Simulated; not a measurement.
# Te6Ga5, r2SCAN with spin-orbit coupling: a self-consistent calculation at fixed positions

Program: an electronic-structure code (development build), plane waves with its own PAW datasets. The cell is a crystal's, with a point defect. It was generated, and needn't be a real material.

## Input

Lengths are in Å, energies in eV and positions fractional. Keys for the starting density, mixing and convergence are left out.

```yaml
crystal:
  lattice:
    - [0.026843, 4.166409, 0.017453]
    - [8.742578, -2.025911, 0.003045]
    - [-2.637832, -0.060523, -10.248751]
  atoms:
    - { symbol: Te, position: [0.456366, 0.915527, 0.169836] }
    - { symbol: Te, position: [0.53786, 0.078312, 0.828362] }
    - { symbol: Te, position: [0.16486, 0.302417, 0.550768] }
    - { symbol: Te, position: [0.840651, 0.677482, 0.448155] }
    - { symbol: Ga, position: [0.769465, 0.517189, 0.205806] }
    - { symbol: Ga, position: [0.256541, 0.478329, 0.799816] }
    - { symbol: Ga, position: [0.425318, 0.870675, 0.421045] }
    - { symbol: Ga, position: [0.531546, 0.136634, 0.577633] }
    - { symbol: Te, position: [0.1731, 0.319766, 0.18237] }
    - { symbol: Te, position: [0.867031, 0.672579, 0.805227] }
    - { symbol: Ga, position: [0.135974, 0.276573, 0.918723] }
kpoints:
  mp_grid: { grid: [5, 2, 2], shift: [0.5, 0.5, 0.5] }
magnetization:
  noncollinear: true
  spin_orbit: true
scf:
  occupations: { method: gaussian, width: 0.2489 }
hamiltonian:
  pseudopotentials: { kind: paw_fr }
  xc: r2scan
basis:
  ecutwfc: 500
```

## Result

- Free energy: -60841.5872 eV per cell, -5531.0534 eV per atom (its zero depends on the PAW datasets)
- Energy extrapolated to zero smearing: -60841.5290 eV per cell
- Valence electrons: 161
- k-points at the start of the run: 10
- Spin: spinor wavefunctions, with every site's spin moment under 0.01 μB

Electrons near each atom are the smooth valence density's integral over a sphere (radii in Å: Te 1.40, Ga 1.40). The spheres may overlap, only waves up to 11 Å⁻¹ are summed, and the values aren't ionic charges.

| Atom | Electrons |
|---|---|
| Te 1 | 13.92 |
| Te 2 | 14.10 |
| Te 3 | 14.21 |
| Te 4 | 14.13 |
| Ga 5 | 11.85 |
| Ga 6 | 12.02 |
| Ga 7 | 11.91 |
| Ga 8 | 12.07 |
| Te 9 | 14.10 |
| Te 10 | 14.07 |
| Ga 11 | 11.98 |

Long-wave Fourier components of the smooth valence density, as the integral over the cell of the density times exp(-iG·r), in electrons:

| h k l | d, Å | Re | Im |
|---|---|---|---|
| 0 0 1 | 10.245 | -6.66 | 6.36 |
| 0 1 0 | 8.476 | -8.50 | -13.2 |
| 0 1 -1 | 7.521 | -19.2 | -9.06 |
| 0 1 1 | 5.851 | 8.15 | -10.7 |
| 0 0 2 | 5.122 | -12.3 | 8.91 |
| 0 1 -2 | 4.970 | 36.1 | -5.05 |
| 0 2 -1 | 4.317 | -18.3 | 10.9 |
| 0 2 0 | 4.238 | -10.2 | 1.77 |
| 1 0 0 | 4.056 | -8.90 | -12.9 |
| 1 -1 0 | 4.036 | -7.63 | 2.32 |
| 0 1 2 | 3.966 | -7.00 | -9.24 |
| 1 0 -1 | 3.862 | 1.91 | -9.48 |
| 1 -1 1 | 3.823 | 1.74 | 14.3 |
| 0 2 -2 | 3.761 | -46.9 | 4.99 |

This state isn't known to be the ground state.
